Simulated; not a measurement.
# Mn3Sn3, PBE0: a self-consistent calculation at fixed positions

Program: an electronic-structure code (development build), plane waves with its own PAW datasets. The cell is a known structure type with other elements put in, then strained and with its atoms displaced. It was generated, and needn't be a real material.

## Input

Lengths are in Å, energies in eV and positions fractional. Keys for the starting density, mixing and convergence are left out.

```yaml
crystal:
  lattice:
    - [5.372502, 0.050653, 0.020332]
    - [-2.642384, 4.630533, 0.043993]
    - [0.0172, 0.052904, 4.590116]
  atoms:
    - { symbol: Mn, position: [0.489313, 0.008399, 0.012023] }
    - { symbol: Mn, position: [0.50117, 0.493941, 0.002784] }
    - { symbol: Mn, position: [0.998465, 0.480216, 0.003472] }
    - { symbol: Sn, position: [0.323043, 0.664767, 0.513663] }
    - { symbol: Sn, position: [0.673205, 0.336388, 0.506293] }
    - { symbol: Sn, position: [0.99945, 0.999583, 0.006713] }
kpoints:
  mp_grid: { grid: [2, 2, 2], shift: [0, 0, 0] }
magnetization:
  spin_polarized: false
scf:
  occupations: { method: fermi_dirac }
hamiltonian:
  pseudopotentials: { kind: paw }
  xc: pbe0
basis:
  ecutwfc: 420
```

## Result

The hybrid ran on the mesh above. Its free energy and density were then corrected to a 4×4×4 mesh, by adding the change that a PBE run showed between the two meshes.

- Free energy: -29770.8554 eV per cell, -4961.8092 eV per atom (its zero depends on the PAW datasets)
- Valence electrons: 87
- k-points at the start of the run: 8
- Spin: not polarised

Electrons near each atom are the smooth valence density's integral over a sphere (radii in Å: Mn 1.40, Sn 1.40). The spheres may overlap, only waves up to 11 Å⁻¹ are summed, and the values aren't ionic charges.

| Atom | Electrons |
|---|---|
| Mn 1 | 14.61 |
| Mn 2 | 14.61 |
| Mn 3 | 14.65 |
| Sn 4 | 12.33 |
| Sn 5 | 12.35 |
| Sn 6 | 12.34 |

Long-wave Fourier components of the smooth valence density, as its integral over the cell times exp(-iG·r), in electrons:

| h k l | d, Å | Re | Im |
|---|---|---|---|
| 1 0 0 | 4.691 | -11.8 | -0.74 |
| 0 1 0 | 4.654 | -13.0 | -2.69 |
| 1 -1 0 | 4.615 | -13.3 | -0.81 |
| 0 0 1 | 4.589 | 27.4 | -0.56 |
| 1 0 1 | 3.310 | 6.19 | -0.53 |
| 0 1 1 | 3.306 | 6.47 | -3.73 |
| 1 -1 -1 | 3.263 | 7.65 | -0.31 |
| 1 0 -1 | 3.251 | 5.45 | -0.36 |
| 1 -1 1 | 3.246 | 6.78 | -0.48 |
| 0 1 -1 | 3.231 | 7.17 | -1.01 |
| 1 1 0 | 2.709 | 12.4 | -1.00 |
| 2 -1 0 | 2.686 | 12.0 | 3.78 |
| 1 -2 0 | 2.665 | 12.0 | -2.88 |
| 1 1 1 | 2.357 | -15.0 | 0.16 |

This state isn't known to be the ground state.
